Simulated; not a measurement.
# Ge2Zn2P4, PBEsol: a self-consistent calculation at fixed positions

Program: an electronic-structure code (development build), plane waves with its own PAW datasets. The cell is strained, with displaced atoms. It was generated, and needn't be a real material.

## Input

Lengths are in Å, energies in eV and positions fractional. Keys for the starting density, mixing and convergence are left out.

```yaml
crystal:
  lattice:
    - [0.043732, 5.451665, 0.047541]
    - [5.372245, 0.043732, -0.051955]
    - [2.759182, 2.700854, -5.40042]
  atoms:
    - { symbol: Ge, position: [0.499587, 0.530967, 0.972672] }
    - { symbol: Ge, position: [0.21092, 0.797395, 0.463335] }
    - { symbol: Zn, position: [0.010726, 0.994344, 0.954853] }
    - { symbol: Zn, position: [0.691183, 0.219677, 0.542047] }
    - { symbol: P, position: [0.36356, 0.431355, 0.728291] }
    - { symbol: P, position: [0.629767, 0.081034, 0.277824] }
    - { symbol: P, position: [0.91011, 0.787095, 0.754209] }
    - { symbol: P, position: [0.154624, 0.654733, 0.237437] }
kpoints:
  mp_grid: { grid: [4, 4, 4], shift: [0.5, 0.0, 0.0] }
magnetization:
  spin_polarized: false
scf:
  occupations: { method: fermi_dirac }
  lower_state_search: "off"
hamiltonian:
  pseudopotentials: { kind: paw }
  xc: pbesol
total_charge: -2
basis:
  ecutwfc: 420
```

## Result

- Free energy: -18009.9458 eV per cell, -2251.2432 eV per atom (its zero depends on the PAW datasets)
- Energy extrapolated to zero smearing: -18009.8821 eV per cell
- Valence electrons: 74
- k-points at the start of the run: 32
- Spin: not polarised

Electrons near each atom are the smooth valence density's integral over a sphere (radii in Å: Ge 1.40, Zn 1.40, P 1.39). The spheres may overlap, only waves up to 11 Å⁻¹ are summed, and the values aren't ionic charges.

| Atom | Electrons |
|---|---|
| Ge 1 | 13.41 |
| Ge 2 | 14.03 |
| Zn 3 | 11.56 |
| Zn 4 | 11.44 |
| P 5 | 4.78 |
| P 6 | 4.67 |
| P 7 | 5.35 |
| P 8 | 4.98 |

Long-wave Fourier components of the smooth valence density, as its integral over the cell times exp(-iG·r), in electrons:

| h k l | d, Å | Re | Im |
|---|---|---|---|
| 0 0 1 | 5.397 | -0.68 | 5.00 |
| 1 0 0 | 4.900 | -2.20 | -3.73 |
| 0 1 1 | 4.846 | -3.10 | -0.65 |
| 1 0 1 | 4.831 | -4.64 | 1.26 |
| 0 1 0 | 4.772 | 2.81 | 6.87 |
| 1 1 1 | 3.857 | 0.36 | -3.59 |
| 1 -1 0 | 3.795 | 0.59 | -6.13 |
| 1 -1 -1 | 3.143 | 33.9 | -3.62 |
| 1 1 2 | 3.140 | 34.8 | 2.18 |
| 1 1 0 | 3.136 | 35.6 | 9.48 |
| 1 -1 1 | 3.067 | 34.0 | 17.6 |
| 1 0 -1 | 3.027 | 3.60 | 0.84 |
| 0 1 2 | 3.016 | -6.03 | 4.36 |
| 1 0 2 | 2.979 | 4.58 | 2.16 |

This state isn't known to be the ground state.
